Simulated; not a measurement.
# CrCl6, r2SCAN50: a self-consistent calculation at fixed positions

Program: an electronic-structure code (development build), plane waves with its own PAW datasets. The system is an isolated atom, molecule or cluster in a periodic box.

## Input

Lengths are in Å, energies in eV and positions fractional. Keys for the starting density, mixing and convergence are left out.

```yaml
crystal:
  lattice:
    - [16.126114, 0.0, 0.0]
    - [0.0, 16.126114, 0.0]
    - [0.0, 0.0, 16.126114]
  atoms:
    - { symbol: Cr, position: [0.5, 0.5, 0.5] }
    - { symbol: Cl, position: [0.645586487, 0.5, 0.5] }
    - { symbol: Cl, position: [0.5, 0.645586487, 0.5] }
    - { symbol: Cl, position: [0.354413513, 0.5, 0.5] }
    - { symbol: Cl, position: [0.5, 0.354413513, 0.5] }
    - { symbol: Cl, position: [0.5, 0.5, 0.645586487] }
    - { symbol: Cl, position: [0.5, 0.5, 0.354413513] }
kpoints:
  mp_grid: { grid: [1, 1, 1], shift: [0, 0, 0] }
magnetization:
  spin_polarized: false
scf:
  occupations: { method: fermi_dirac }
hamiltonian:
  pseudopotentials: { kind: paw }
  xc: r2scan50
basis:
  ecutwfc: 500
```

## Result

- Free energy: -9875.8952 eV per cell, -1410.8422 eV per atom (its zero depends on the PAW datasets)
- Valence electrons: 56
- k-points at the start of the run: 1
- Spin: not polarised

Electrons near each atom are the smooth valence density's integral over a sphere (radii in Å: Cr 1.40, Cl 1.28). The spheres may overlap, only waves up to 11 Å⁻¹ are summed, and the values aren't ionic charges.

| Atom | Electrons |
|---|---|
| Cr 1 | 13.07 |
| Cl 2 | 6.08 |
| Cl 3 | 6.08 |
| Cl 4 | 6.08 |
| Cl 5 | 6.08 |
| Cl 6 | 6.08 |
| Cl 7 | 6.08 |

Long-wave Fourier components of the smooth valence density, as its integral over the cell times exp(-iG·r), in electrons:

| h k l | d, Å | Re | Im |
|---|---|---|---|
| 0 0 1 | 16.126 | -49.3 | 0.00 |
| 0 1 0 | 16.126 | -49.3 | 0.00 |
| 1 0 0 | 16.126 | -49.3 | 0.00 |
| 0 1 1 | 11.403 | 43.0 | 0.00 |
| 0 1 -1 | 11.403 | 43.0 | 0.00 |
| 1 0 1 | 11.403 | 43.0 | 0.00 |
| 1 0 -1 | 11.403 | 43.0 | 0.00 |
| 1 1 0 | 11.403 | 43.0 | 0.00 |
| 1 -1 0 | 11.403 | 43.0 | 0.00 |
| 1 1 1 | 9.310 | -36.9 | 0.00 |
| 1 1 -1 | 9.310 | -36.9 | 0.00 |
| 1 -1 1 | 9.310 | -36.9 | 0.00 |
| 1 -1 -1 | 9.310 | -36.9 | 0.00 |
| 0 0 2 | 8.063 | 34.9 | 0.00 |

This state isn't known to be the ground state.
